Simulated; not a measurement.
# Ag2Ga2S4, HSE06: a self-consistent calculation at fixed positions

Program: an electronic-structure code (development build), plane waves with its own PAW datasets. The cell is strained, with displaced atoms. It was generated, and needn't be a real material.

## Input

Lengths are in Å, energies in eV and positions fractional. Keys for the starting density, mixing and convergence are left out.

```yaml
crystal:
  lattice:
    - [-0.020308, 5.883755, 0.066108]
    - [5.831229, -0.020308, -0.009457]
    - [2.913908, 2.872672, -5.154979]
  atoms:
    - { symbol: Ag, position: [0.011014, 0.003682, 0.991176] }
    - { symbol: Ag, position: [0.753141, 0.264867, 0.504646] }
    - { symbol: Ga, position: [0.496849, 0.499893, 0.999658] }
    - { symbol: Ga, position: [0.243708, 0.727314, 0.528665] }
    - { symbol: S, position: [0.374072, 0.408859, 0.755741] }
    - { symbol: S, position: [0.598312, 0.118077, 0.246718] }
    - { symbol: S, position: [0.867648, 0.832343, 0.757674] }
    - { symbol: S, position: [0.150067, 0.622494, 0.24885] }
kpoints:
  mp_grid: { grid: [2, 2, 2], shift: [0, 0, 0] }
magnetization:
  spin_polarized: false
scf:
  occupations: { method: fermi_dirac }
hamiltonian:
  pseudopotentials: { kind: paw }
  xc: hse06
basis:
  ecutwfc: 420
```

## Result

The hybrid ran on the mesh above. Its free energy and density were then corrected to a 4×4×4 mesh, by adding the change that a PBE run showed between the two meshes.

- Free energy: -26369.4369 eV per cell, -3296.1796 eV per atom (its zero depends on the PAW datasets)
- Valence electrons: 88
- k-points at the start of the run: 8
- Spin: not polarised

Electrons near each atom are the smooth valence density's integral over a sphere (radii in Å: Ag 1.40, Ga 1.40, S 1.32). The spheres may overlap, only waves up to 11 Å⁻¹ are summed, and the values aren't ionic charges.

| Atom | Electrons |
|---|---|
| Ag 1 | 18.07 |
| Ag 2 | 18.05 |
| Ga 3 | 12.17 |
| Ga 4 | 12.12 |
| S 5 | 5.51 |
| S 6 | 5.34 |
| S 7 | 5.40 |
| S 8 | 5.40 |

Long-wave Fourier components of the smooth valence density, as the integral over the cell of the density times exp(-iG·r), in electrons:

| h k l | d, Å | Re | Im |
|---|---|---|---|
| 0 0 1 | 5.182 | 0.68 | 3.33 |
| 1 0 0 | 5.166 | 4.80 | 3.01 |
| 0 1 1 | 5.089 | 5.39 | 4.01 |
| 0 1 0 | 5.075 | 0.67 | -4.07 |
| 1 0 1 | 5.067 | 4.76 | -4.79 |
| 1 -1 0 | 4.156 | -0.03 | -0.38 |
| 1 1 1 | 4.127 | 0.26 | 2.09 |
| 1 -1 -1 | 3.271 | 45.5 | -11.0 |
| 1 1 0 | 3.250 | 44.6 | 10.8 |
| 1 -1 1 | 3.214 | 45.1 | 9.88 |
| 1 1 2 | 3.207 | 45.0 | -14.9 |
| 1 0 -1 | 3.009 | 2.50 | -6.21 |
| 0 1 2 | 2.976 | 4.40 | -3.68 |
| 0 1 -1 | 2.968 | 8.12 | 4.17 |

This state isn't known to be the ground state.
